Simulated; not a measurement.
# MnBr2, PBE: a self-consistent calculation at fixed positions

Program: an electronic-structure code (development build), plane waves with its own PAW datasets. The cell is strained, with displaced atoms. It was generated, and needn't be a real material.

## Input

Lengths are in Å, energies in eV and positions fractional. Keys for the starting density, mixing and convergence are left out.

```yaml
crystal:
  lattice:
    - [3.903783, 0.049524, -0.034769]
    - [-1.909002, 3.297619, -0.020138]
    - [-0.056341, -0.070208, 6.076246]
  atoms:
    - { symbol: Mn, position: [0.007575, 0.019331, 0.000305] }
    - { symbol: Br, position: [0.324345, 0.659073, 0.241349] }
    - { symbol: Br, position: [0.685431, 0.353, 0.7454] }
kpoints:
  mp_grid: { grid: [5, 5, 3], shift: [0.5, 0.0, 0.5] }
magnetization:
  spin_polarized: false
scf:
  occupations: { method: fermi_dirac }
  lower_state_search: "off"
hamiltonian:
  pseudopotentials: { kind: paw }
  xc: pbe
basis:
  ecutwfc: 420
```

## Result

- Free energy: -9465.0075 eV per cell, -3155.0025 eV per atom (its zero depends on the PAW datasets)
- Energy extrapolated to zero smearing: -9464.8919 eV per cell
- Valence electrons: 29
- k-points at the start of the run: 38
- Spin: not polarised

Electrons near each atom are the smooth valence density's integral over a sphere (radii in Å: Mn 1.40, Br 1.40). The spheres may overlap, only waves up to 11 Å⁻¹ are summed, and the values aren't ionic charges.

| Atom | Electrons |
|---|---|
| Mn 1 | 14.02 |
| Br 2 | 6.04 |
| Br 3 | 6.02 |

Long-wave Fourier components of the smooth valence density, as its integral over the cell times exp(-iG·r), in electrons:

| h k l | d, Å | Re | Im |
|---|---|---|---|
| 0 0 1 | 6.074 | 13.6 | -0.01 |
| 1 0 0 | 3.402 | 8.17 | -0.44 |
| 1 -1 0 | 3.328 | 7.58 | 0.79 |
| 0 1 0 | 3.321 | 7.04 | -1.19 |
| 0 0 2 | 3.037 | 4.70 | -0.53 |
| 1 0 -1 | 3.003 | 15.4 | -0.83 |
| 0 1 -1 | 2.942 | 5.66 | -0.87 |
| 1 0 1 | 2.935 | 5.25 | -0.57 |
| 1 -1 -1 | 2.923 | 5.47 | 0.95 |
| 1 -1 1 | 2.914 | 14.7 | 0.95 |
| 0 1 1 | 2.887 | 14.2 | -1.24 |
| 1 0 -2 | 2.297 | 9.83 | -0.51 |
| 0 1 -2 | 2.267 | 9.89 | -1.17 |
| 1 -1 -2 | 2.248 | 9.62 | 0.57 |

This state isn't known to be the ground state.
